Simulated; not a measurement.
# Tl2Au2P2Se6, a composed functional: a self-consistent calculation at fixed positions

Program: an electronic-structure code (development build), plane waves with its own PAW datasets. The cell is disordered. It was generated, and needn't be a real material.

## Input

Lengths are in Å, energies in eV and positions fractional. Keys for the starting density, mixing and convergence are left out.

```yaml
crystal:
  lattice:
    - [6.636123, -0.817335, -0.54967]
    - [-0.003101, 7.579447, -0.238901]
    - [-0.562163, -1.564948, 6.388863]
  atoms:
    - { symbol: Tl, position: [0.85466, 0.065553, 0.211064] }
    - { symbol: Tl, position: [0.202983, 0.795397, 0.117014] }
    - { symbol: Au, position: [0.216976, 0.420604, 0.479685] }
    - { symbol: Au, position: [0.779454, 0.849726, 0.561688] }
    - { symbol: P, position: [0.428097, 0.13426, 0.036775] }
    - { symbol: P, position: [0.219083, 0.833591, 0.673771] }
    - { symbol: Se, position: [0.086815, 0.202139, 0.778391] }
    - { symbol: Se, position: [0.479628, 0.116914, 0.478555] }
    - { symbol: Se, position: [0.787859, 0.450054, 0.571148] }
    - { symbol: Se, position: [0.543516, 0.674984, 0.842734] }
    - { symbol: Se, position: [0.511482, 0.530911, 0.208603] }
    - { symbol: Se, position: [0.906338, 0.443574, 0.105981] }
kpoints:
  mp_grid: { grid: [3, 3, 3], shift: [0.0, 0.0, 0.0] }
magnetization:
  spin_polarized: false
scf:
  occupations: { method: fermi_dirac }
  lower_state_search: "off"
hamiltonian:
  pseudopotentials: { kind: paw }
  xc:
    exchange: { pbe: { weight: 1.0, kappa: 1.106, mu: 0.1147 } }
    correlation: lyp
basis:
  ecutwfc: 420
```

## Result

- Free energy: -82382.4402 eV per cell, -6865.2034 eV per atom (its zero depends on the PAW datasets)
- Energy extrapolated to zero smearing: -82382.3013 eV per cell
- Valence electrons: 170
- k-points at the start of the run: 14
- Spin: not polarised

Electrons near each atom are the smooth valence density's integral over a sphere (radii in Å: Tl 1.40, Au 1.40, P 1.39, Se 1.40). The spheres may overlap, only waves up to 11 Å⁻¹ are summed, and the values aren't ionic charges.

| Atom | Electrons |
|---|---|
| Tl 1 | 11.18 |
| Tl 2 | 11.22 |
| Au 3 | 17.58 |
| Au 4 | 17.58 |
| P 5 | 3.89 |
| P 6 | 3.90 |
| Se 7 | 14.65 |
| Se 8 | 14.67 |
| Se 9 | 14.62 |
| Se 10 | 14.68 |
| Se 11 | 14.66 |
| Se 12 | 14.66 |

Long-wave Fourier components of the smooth valence density, as its integral over the cell times exp(-iG·r), in electrons:

| h k l | d, Å | Re | Im |
|---|---|---|---|
| 0 1 0 | 7.209 | -20.4 | -5.08 |
| 1 0 0 | 6.559 | -1.11 | 10.4 |
| 0 0 1 | 6.264 | -21.3 | -3.48 |
| 0 1 -1 | 5.593 | 0.18 | 4.21 |
| 1 -1 0 | 5.301 | 13.2 | 16.4 |
| 1 0 -1 | 4.984 | 5.74 | -11.2 |
| 1 1 0 | 4.500 | -7.85 | -18.1 |
| 1 1 -1 | 4.318 | 9.07 | -12.5 |
| 1 -1 1 | 4.196 | -14.5 | 17.2 |
| 1 0 1 | 4.181 | 4.65 | -3.02 |
| 0 1 1 | 4.171 | -6.78 | 19.5 |
| 1 -1 -1 | 3.912 | 0.80 | -14.2 |
| 0 2 -1 | 3.606 | -14.4 | 11.7 |
| 0 2 0 | 3.605 | 14.5 | 4.10 |

This state isn't known to be the ground state.
